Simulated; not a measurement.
# Tb2Lu2S6, PBE: a self-consistent calculation at fixed positions

Program: an electronic-structure code (development build), plane waves with its own PAW datasets. The cell is a known structure type with other elements put in, then strained and with its atoms displaced. It was generated, and needn't be a real material.

## Input

Lengths are in Å, energies in eV and positions fractional. Keys for the starting density, mixing and convergence are left out.

```yaml
crystal:
  lattice:
    - [3.755554, 0.052376, -0.013541]
    - [1.792803, -6.160073, -0.049686]
    - [0.033352, -0.065152, -9.382434]
  atoms:
    - { symbol: Tb, position: [0.777793, 0.509548, 0.741359] }
    - { symbol: Tb, position: [0.222824, 0.486403, 0.257416] }
    - { symbol: Lu, position: [0.000694, 0.013548, 0.997037] }
    - { symbol: Lu, position: [0.020099, 0.015363, 0.509187] }
    - { symbol: S, position: [0.318985, 0.310888, 0.934112] }
    - { symbol: S, position: [0.660817, 0.711754, 0.438452] }
    - { symbol: S, position: [0.648904, 0.710917, 0.06902] }
    - { symbol: S, position: [0.326114, 0.293889, 0.558153] }
    - { symbol: S, position: [0.066201, 0.818916, 0.751194] }
    - { symbol: S, position: [0.927785, 0.17994, 0.242712] }
kpoints:
  mp_grid: { grid: [5, 3, 2], shift: [0.5, 0.5, 0.5] }
magnetization:
  spin_polarized: false
scf:
  occupations: { method: fermi_dirac }
  lower_state_search: "off"
hamiltonian:
  pseudopotentials: { kind: paw }
  xc: pbe
basis:
  ecutwfc: 420
```

## Result

- Free energy: -54773.2344 eV per cell, -5477.3234 eV per atom (its zero depends on the PAW datasets)
- Energy extrapolated to zero smearing: -54772.3794 eV per cell
- Valence electrons: 124
- k-points at the start of the run: 15
- Spin: not polarised

Electrons near each atom are the smooth valence density's integral over a sphere (radii in Å: Tb 1.40, Lu 1.40, S 1.32). The spheres may overlap, only waves up to 11 Å⁻¹ are summed, and the values aren't ionic charges.

| Atom | Electrons |
|---|---|
| Tb 1 | 16.86 |
| Tb 2 | 16.83 |
| Lu 3 | 22.94 |
| Lu 4 | 22.99 |
| S 5 | 5.39 |
| S 6 | 5.36 |
| S 7 | 5.33 |
| S 8 | 5.48 |
| S 9 | 5.52 |
| S 10 | 5.51 |

Long-wave Fourier components of the smooth valence density, as its integral over the cell times exp(-iG·r), in electrons:

| h k l | d, Å | Re | Im |
|---|---|---|---|
| 0 0 1 | 9.382 | -1.66 | 1.58 |
| 0 1 0 | 6.184 | 10.4 | -4.16 |
| 0 1 1 | 5.197 | -2.32 | 1.53 |
| 0 1 -1 | 5.130 | 4.90 | -1.09 |
| 0 0 2 | 4.691 | 15.1 | -2.18 |
| 0 1 2 | 3.763 | 58.9 | -4.92 |
| 0 1 -2 | 3.712 | 58.5 | -1.54 |
| 1 0 0 | 3.621 | 41.5 | -2.89 |
| 1 1 0 | 3.565 | 26.3 | -6.08 |
| 1 0 1 | 3.381 | -17.5 | 3.88 |
| 1 0 -1 | 3.374 | 17.7 | 0.15 |
| 1 1 1 | 3.345 | 18.0 | 3.89 |
| 1 1 -1 | 3.320 | -15.5 | 0.89 |
| 0 0 3 | 3.127 | 2.60 | 3.93 |

This state isn't known to be the ground state.
